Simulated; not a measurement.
# B4Re2, PBE with spin-orbit coupling: a self-consistent calculation at fixed positions

Program: an electronic-structure code (development build), plane waves with its own PAW datasets. The cell is a known structure type with other elements put in, at an estimated volume. It was generated, and needn't be a real material.

## Input

Lengths are in Å, energies in eV and positions fractional. Keys for the starting density, mixing and convergence are left out.

```yaml
crystal:
  lattice:
    - [1.323864, 3.991905, -3.249137]
    - [2.647727, 0.0, 0.0]
    - [-1.323864, 1.330635, 3.249137]
  atoms:
    - { symbol: B, position: [0.3305, 0.339, 0.0085] }
    - { symbol: B, position: [0.8305, 0.339, 0.5085] }
    - { symbol: B, position: [0.1695, 0.661, 0.4915] }
    - { symbol: B, position: [0.6695, 0.661, 0.9915] }
    - { symbol: Re, position: [0.0, 0.0, 0.0], spin: 2, spin_axis: [-0.35281, 0.35461, 0.86589] }
    - { symbol: Re, position: [0.5, 0.0, 0.5], spin: 2, spin_axis: [-0.35281, 0.35461, 0.86589] }
kpoints:
  mp_grid: { grid: [4, 7, 5], shift: [0.0, 0.5, 0.5] }
magnetization:
  noncollinear: true
  spin_orbit: true
scf:
  occupations: { method: gaussian, width: 0.1702 }
hamiltonian:
  pseudopotentials: { kind: paw_fr }
  xc: pbe
basis:
  ecutwfc: 420
```

## Result

- Free energy: -22409.1726 eV per cell, -3734.8621 eV per atom (its zero depends on the PAW datasets)
- Energy extrapolated to zero smearing: -22409.1504 eV per cell
- Valence electrons: 42
- k-points at the start of the run: 71
- Spin: spinor wavefunctions, with every site's spin moment under 0.01 μB

Electrons near each atom are the smooth valence density's integral over a sphere (radii in Å: B 1.15, Re 1.40). The spheres may overlap, only waves up to 11 Å⁻¹ are summed, and the values aren't ionic charges.

| Atom | Electrons |
|---|---|
| B 1 | 3.56 |
| B 2 | 3.56 |
| B 3 | 3.56 |
| B 4 | 3.56 |
| Re 5 | 15.11 |
| Re 6 | 15.11 |

Long-wave Fourier components of the smooth valence density, as the integral over the cell of the density times exp(-iG·r), in electrons:

| h k l | d, Å | Re | Im |
|---|---|---|---|
| 1 0 -1 | 3.249 | 15.2 | 0.00 |
| 1 0 1 | 2.463 | 10.9 | 0.00 |
| 2 0 0 | 2.463 | 10.9 | 0.00 |
| 1 1 -1 | 2.452 | 10.8 | 0.00 |
| 0 1 0 | 2.452 | 10.8 | 0.00 |
| 1 -1 1 | 1.877 | 9.59 | 0.00 |
| 2 1 0 | 1.877 | 9.59 | 0.00 |
| 0 0 2 | 1.680 | 6.91 | 0.00 |
| 3 0 -1 | 1.680 | 6.91 | 0.00 |
| 2 1 -2 | 1.677 | 6.86 | 0.00 |
| 1 -1 -1 | 1.677 | 6.86 | 0.00 |
| 0 1 -2 | 1.625 | 5.40 | 0.00 |
| 3 1 -1 | 1.625 | 5.40 | 0.00 |
| 1 1 1 | 1.625 | 5.40 | 0.00 |

This state isn't known to be the ground state.
